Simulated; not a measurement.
# Cs2Cl6Be, a composed functional: a self-consistent calculation at fixed positions

Program: an electronic-structure code (development build), plane waves with its own PAW datasets. The cell is a known structure type with other elements put in, at an estimated volume. It was generated, and needn't be a real material.

## Input

Lengths are in Å, energies in eV and positions fractional. Keys for the starting density, mixing and convergence are left out.

```yaml
crystal:
  lattice:
    - [0.0, 5.017721, 5.017721]
    - [5.017721, 0.0, 5.017721]
    - [5.017721, 5.017721, 0.0]
  atoms:
    - { symbol: Cs, position: [0.25, 0.25, 0.25] }
    - { symbol: Cs, position: [0.75, 0.75, 0.75] }
    - { symbol: Cl, position: [0.7698, 0.2302, 0.2302] }
    - { symbol: Cl, position: [0.2302, 0.7698, 0.2302] }
    - { symbol: Cl, position: [0.2302, 0.7698, 0.7698] }
    - { symbol: Cl, position: [0.7698, 0.2302, 0.7698] }
    - { symbol: Cl, position: [0.2302, 0.2302, 0.7698] }
    - { symbol: Cl, position: [0.7698, 0.7698, 0.2302] }
    - { symbol: Be, position: [0.0, 0.0, 0.0] }
kpoints:
  mp_grid: { grid: [3, 3, 3], shift: [0.0, 0.0, 0.0] }
magnetization:
  spin_polarized: false
scf:
  occupations: { method: fermi_dirac, width: 0.1074 }
  lower_state_search: "off"
hamiltonian:
  pseudopotentials: { kind: paw }
  xc: { exchange: r2scan, correlation: pbesol }
basis:
  ecutwfc: 500
```

## Result

- Free energy: -18017.1732 eV per cell, -2001.9081 eV per atom (its zero depends on the PAW datasets)
- Energy extrapolated to zero smearing: -18016.9512 eV per cell
- Valence electrons: 62
- k-points at the start of the run: 4
- Spin: not polarised

Electrons near each atom are the smooth valence density's integral over a sphere (radii in Å: Cs 1.40, Cl 1.28, Be 1.31). The spheres may overlap, only waves up to 11 Å⁻¹ are summed, and the values aren't ionic charges.

| Atom | Electrons |
|---|---|
| Cs 1 | 6.70 |
| Cs 2 | 6.70 |
| Cl 3 | 6.14 |
| Cl 4 | 6.14 |
| Cl 5 | 6.14 |
| Cl 6 | 6.14 |
| Cl 7 | 6.14 |
| Cl 8 | 6.14 |
| Be 9 | 1.65 |

Long-wave Fourier components of the smooth valence density, as its integral over the cell times exp(-iG·r), in electrons:

| h k l | d, Å | Re | Im |
|---|---|---|---|
| 0 0 1 | 5.794 | 5.58 | 0.00 |
| 0 1 0 | 5.794 | 5.58 | 0.00 |
| 1 0 0 | 5.794 | 5.58 | 0.00 |
| 1 1 1 | 5.794 | 5.58 | 0.00 |
| 0 1 1 | 5.018 | 0.85 | 0.00 |
| 1 0 1 | 5.018 | 0.85 | 0.00 |
| 1 1 0 | 5.018 | 0.85 | 0.00 |
| 0 1 -1 | 3.548 | 0.54 | 0.00 |
| 1 0 -1 | 3.548 | 0.54 | 0.00 |
| 1 1 2 | 3.548 | 0.54 | 0.00 |
| 1 2 1 | 3.548 | 0.54 | 0.00 |
| 1 -1 0 | 3.548 | 0.54 | 0.00 |
| 2 1 1 | 3.548 | 0.54 | 0.00 |
| 0 1 2 | 3.026 | -0.46 | 0.00 |

This state isn't known to be the ground state.
